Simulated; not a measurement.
# PdLi2O2Ce2HOs3, a composed functional: a self-consistent calculation at fixed positions

Program: an electronic-structure code (development build), plane waves with its own PAW datasets. The cell is a stack of two films. It was generated, and needn't be a real material.

## Input

Lengths are in Å, energies in eV and positions fractional. Keys for the starting density, mixing and convergence are left out.

```yaml
crystal:
  lattice:
    - [3.451064, -0.018306, -0.017782]
    - [1.756842, -5.923691, -0.01503]
    - [-0.040108, 0.008096, 7.812574]
  atoms:
    - { symbol: Pd, position: [0.259193, 0.278404, 0.165646], spin: 1.0 }
    - { symbol: Li, position: [0.476562, 0.829688, 0.253712] }
    - { symbol: Li, position: [0.008164, 0.747417, 0.081211] }
    - { symbol: O, position: [0.856054, 0.031909, 0.205298] }
    - { symbol: O, position: [0.608835, 0.533408, 0.119164] }
    - { symbol: Ce, position: [0.82332, 0.503252, 0.894687], spin: 1.0 }
    - { symbol: Ce, position: [0.489838, 0.193117, 0.492841], spin: 1.0 }
    - { symbol: H, position: [0.15664, 0.851924, 0.692342] }
    - { symbol: Os, position: [0.65668, 0.846184, 0.693723], spin: 2.0 }
    - { symbol: Os, position: [0.026129, 0.151003, 0.783541], spin: 2.0 }
    - { symbol: Os, position: [0.315099, 0.540274, 0.602208], spin: 2.0 }
kpoints:
  mp_grid: { grid: [5, 3, 3], shift: [0.0, 0.0, 0.5] }
magnetization:
  spin_polarized: true
scf:
  occupations: { method: gaussian, width: 0.0111 }
hamiltonian:
  pseudopotentials: { kind: paw }
  xc:
    exchange: { pbe: { weight: 1.0, kappa: 0.923, mu: 0.1973 } }
    correlation: pbe
basis:
  ecutwfc: 420
```

## Result

- Free energy: -55678.2322 eV per cell, -5061.6575 eV per atom (its zero depends on the PAW datasets)
- Energy extrapolated to zero smearing: -55678.2320 eV per cell
- Valence electrons: 109
- k-points at the start of the run: 23
- Spin: collinear, with every site's spin moment under 0.01 μB

Electrons near each atom are the smooth valence density's integral over a sphere (radii in Å: Pd 1.40, Li 1.40, O 0.95, Ce 1.40, H 0.66, Os 1.40). The spheres may overlap, only waves up to 11 Å⁻¹ are summed, and the values aren't ionic charges.

| Atom | Electrons |
|---|---|
| Pd 1 | 17.33 |
| Li 2 | 3.04 |
| Li 3 | 3.46 |
| O 4 | 5.57 |
| O 5 | 5.78 |
| Ce 6 | 10.62 |
| Ce 7 | 10.18 |
| H 8 | 0.81 |
| Os 9 | 15.47 |
| Os 10 | 15.33 |
| Os 11 | 15.37 |

Long-wave Fourier components of the smooth valence density, as its integral over the cell times exp(-iG·r), in electrons:

| h k l | d, Å | Re | Im |
|---|---|---|---|
| 0 0 1 | 7.812 | 0.38 | 15.6 |
| 0 1 0 | 5.914 | -4.57 | -15.1 |
| 0 1 -1 | 4.720 | 8.31 | -7.55 |
| 0 1 1 | 4.711 | -16.3 | -4.25 |
| 0 0 2 | 3.906 | -19.8 | -28.6 |
| 1 1 0 | 3.322 | -9.88 | 1.70 |
| 1 0 0 | 3.303 | -3.67 | -4.63 |
| 0 1 -2 | 3.262 | -18.9 | -3.91 |
| 0 1 2 | 3.256 | -13.1 | 9.34 |
| 1 1 -1 | 3.069 | -11.8 | -17.6 |
| 1 0 -1 | 3.053 | 20.7 | -0.16 |
| 1 1 1 | 3.046 | 5.19 | -10.8 |
| 1 0 1 | 3.032 | 4.53 | 9.65 |
| 0 2 0 | 2.957 | -2.70 | -4.82 |

This state isn't known to be the ground state. An open f shell has many self-consistent states, and a run often ends in a higher one.
